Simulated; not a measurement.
# ScSe, a composed functional: a self-consistent calculation at fixed positions

Program: an electronic-structure code (development build), plane waves with its own PAW datasets. The cell is a known structure type with other elements put in, at an estimated volume. It was generated, and needn't be a real material.

## Input

Lengths are in Å, energies in eV and positions fractional. Keys for the starting density, mixing and convergence are left out.

```yaml
crystal:
  lattice:
    - [0.0, 2.837811, 2.837811]
    - [2.837811, 0.0, 2.837811]
    - [2.837811, 2.837811, 0.0]
  atoms:
    - { symbol: Sc, position: [0.0, 0.0, 0.0] }
    - { symbol: Se, position: [0.5, 0.5, 0.5] }
kpoints:
  mp_grid: { grid: [3, 3, 3], shift: [0, 0, 0] }
magnetization:
  spin_polarized: false
scf:
  occupations: { method: fermi_dirac }
hamiltonian:
  pseudopotentials: { kind: paw }
  xc:
    exchange: hjs_pbesol
    correlation: pbesol
    exx: { coeff: 0.297, omega: 0.228 }
basis:
  ecutwfc: 420
```

## Result

The hybrid ran on the mesh above. Its free energy and density were then corrected to a 6×6×6 mesh, by adding the change that a PBEsol run showed between the two meshes.

- Free energy: -7564.3576 eV per cell, -3782.1788 eV per atom (its zero depends on the PAW datasets)
- Valence electrons: 27
- k-points at the start of the run: 4
- Spin: not polarised

Electrons near each atom are the smooth valence density's integral over a sphere (radii in Å: Sc 1.40, Se 1.40). The spheres may overlap, only waves up to 11 Å⁻¹ are summed, and the values aren't ionic charges.

| Atom | Electrons |
|---|---|
| Sc 1 | 9.35 |
| Se 2 | 15.09 |

Long-wave Fourier components of the smooth valence density, as its integral over the cell times exp(-iG·r), in electrons:

| h k l | d, Å | Re | Im |
|---|---|---|---|
| 0 0 1 | 3.277 | -4.84 | 0.00 |
| 0 1 0 | 3.277 | -4.84 | 0.00 |
| 1 0 0 | 3.277 | -4.84 | 0.00 |
| 1 1 1 | 3.277 | -4.84 | 0.00 |
| 0 1 1 | 2.838 | 16.4 | 0.00 |
| 1 0 1 | 2.838 | 16.4 | 0.00 |
| 1 1 0 | 2.838 | 16.4 | 0.00 |
| 0 1 -1 | 2.007 | 11.9 | 0.00 |
| 1 0 -1 | 2.007 | 11.9 | 0.00 |
| 1 1 2 | 2.007 | 11.9 | 0.00 |
| 1 2 1 | 2.007 | 11.9 | 0.00 |
| 1 -1 0 | 2.007 | 11.9 | 0.00 |
| 2 1 1 | 2.007 | 11.9 | 0.00 |
| 0 1 2 | 1.711 | -3.34 | 0.00 |

This state isn't known to be the ground state.
